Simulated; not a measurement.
# CaMgC2Rh6, PBE: a self-consistent calculation at fixed positions

Program: an electronic-structure code (development build), plane waves with its own PAW datasets. The cell is disordered. It was generated, and needn't be a real material.

## Input

Lengths are in Å, energies in eV and positions fractional. Keys for the starting density, mixing and convergence are left out.

```yaml
crystal:
  lattice:
    - [5.025046, -1.113599, 0.083609]
    - [-1.204481, 6.37703, 0.854779]
    - [-1.014301, -0.340099, 4.849746]
  atoms:
    - { symbol: Ca, position: [0.374154, 0.1706, 0.327548] }
    - { symbol: Mg, position: [0.518283, 0.594787, 0.5044] }
    - { symbol: C, position: [0.853865, 0.021817, 0.145998] }
    - { symbol: C, position: [0.637008, 0.578835, 0.07846] }
    - { symbol: Rh, position: [0.055587, 0.73374, 0.476561] }
    - { symbol: Rh, position: [0.964952, 0.351716, 0.309987] }
    - { symbol: Rh, position: [0.157053, 0.456607, 0.846696] }
    - { symbol: Rh, position: [0.125532, 0.820981, 0.976389] }
    - { symbol: Rh, position: [0.842033, 0.997215, 0.617381] }
    - { symbol: Rh, position: [0.628705, 0.208367, 0.866432] }
kpoints:
  mp_grid: { grid: [4, 3, 4], shift: [0.5, 0.0, 0.0] }
magnetization:
  spin_polarized: false
scf:
  occupations: { method: fermi_dirac }
  lower_state_search: "off"
hamiltonian:
  pseudopotentials: { kind: paw }
  xc: pbe
basis:
  ecutwfc: 420
```

## Result

- Free energy: -42651.9417 eV per cell, -4265.1942 eV per atom (its zero depends on the PAW datasets)
- Energy extrapolated to zero smearing: -42651.7660 eV per cell
- Valence electrons: 130
- k-points at the start of the run: 24
- Spin: not polarised

Electrons near each atom are the smooth valence density's integral over a sphere (radii in Å: Ca 1.40, Mg 1.40, C 1.06, Rh 1.40). The spheres may overlap, only waves up to 11 Å⁻¹ are summed, and the values aren't ionic charges.

| Atom | Electrons |
|---|---|
| Ca 1 | 8.85 |
| Mg 2 | 9.26 |
| C 3 | 3.37 |
| C 4 | 3.24 |
| Rh 5 | 16.41 |
| Rh 6 | 16.46 |
| Rh 7 | 16.26 |
| Rh 8 | 16.21 |
| Rh 9 | 16.29 |
| Rh 10 | 16.27 |

Long-wave Fourier components of the smooth valence density, as its integral over the cell times exp(-iG·r), in electrons:

| h k l | d, Å | Re | Im |
|---|---|---|---|
| 0 1 0 | 6.028 | -2.56 | -3.00 |
| 0 0 1 | 4.892 | -5.49 | 7.81 |
| 1 0 0 | 4.696 | 28.2 | -1.03 |
| 1 -1 0 | 4.657 | -15.7 | -0.17 |
| 0 1 1 | 3.868 | -2.85 | -3.54 |
| 0 1 -1 | 3.733 | 2.42 | -13.1 |
| 1 -1 -1 | 3.700 | -5.78 | -6.95 |
| 1 0 -1 | 3.658 | -1.48 | -4.15 |
| 1 0 1 | 3.170 | -7.35 | -11.9 |
| 1 1 0 | 3.168 | 14.0 | 26.7 |
| 1 -2 0 | 3.133 | -11.0 | -24.9 |
| 1 -1 1 | 3.120 | -21.2 | -8.89 |
| 0 2 0 | 3.014 | -6.78 | 3.08 |
| 1 -2 -1 | 2.813 | -6.31 | -15.6 |

This state isn't known to be the ground state.
